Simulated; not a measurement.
# Cs3, r2SCAN: a self-consistent calculation at fixed positions

Program: an electronic-structure code (development build), plane waves with its own PAW datasets. The system is an isolated atom, molecule or cluster in a periodic box.

## Input

Lengths are in Å, energies in eV and positions fractional. Keys for the starting density, mixing and convergence are left out.

```yaml
crystal:
  lattice:
    - [16.261895, 0.0, 0.0]
    - [0.0, 16.261895, 0.0]
    - [0.0, 0.0, 16.261895]
  atoms:
    - { symbol: Cs, position: [0.5, 0.5, 0.5] }
    - { symbol: Cs, position: [0.5, 0.316057105, 0.654432551] }
    - { symbol: Cs, position: [0.718004402, 0.526672114, 0.382997869] }
kpoints:
  mp_grid: { grid: [1, 1, 1], shift: [0.0, 0.0, 0.0] }
magnetization:
  spin_polarized: false
scf:
  occupations: { method: gaussian, width: 0.0148 }
  lower_state_search: "off"
hamiltonian:
  pseudopotentials: { kind: paw }
  xc: r2scan
basis:
  ecutwfc: 500
```

## Result

- Free energy: -17055.6027 eV per cell, -5685.2009 eV per atom (its zero depends on the PAW datasets)
- Energy extrapolated to zero smearing: -17055.5985 eV per cell
- Valence electrons: 27
- k-points at the start of the run: 1
- Spin: not polarised

Electrons near each atom are the smooth valence density's integral over a sphere (radii in Å: Cs 1.40). The spheres may overlap, only waves up to 11 Å⁻¹ are summed, and the values aren't ionic charges.

| Atom | Electrons |
|---|---|
| Cs 1 | 6.66 |
| Cs 2 | 6.65 |
| Cs 3 | 6.65 |

Long-wave Fourier components of the smooth valence density, as its integral over the cell times exp(-iG·r), in electrons:

| h k l | d, Å | Re | Im |
|---|---|---|---|
| 0 0 1 | 16.262 | -19.7 | 1.33 |
| 0 1 0 | 16.262 | -20.4 | -6.40 |
| 1 0 0 | 16.262 | -18.8 | 8.38 |
| 0 1 1 | 11.499 | 22.9 | 5.84 |
| 0 1 -1 | 11.499 | 8.89 | 0.68 |
| 1 0 1 | 11.499 | 19.3 | -11.5 |
| 1 0 -1 | 11.499 | 8.59 | -0.42 |
| 1 1 0 | 11.499 | 11.7 | -0.71 |
| 1 -1 0 | 11.499 | 14.4 | -15.0 |
| 1 1 1 | 9.389 | -20.7 | 4.13 |
| 1 1 -1 | 9.389 | 1.30 | -0.65 |
| 1 -1 1 | 9.389 | -10.6 | 10.2 |
| 1 -1 -1 | 9.389 | -12.6 | 8.71 |
| 0 0 2 | 8.131 | 5.50 | 0.42 |

This state isn't known to be the ground state.
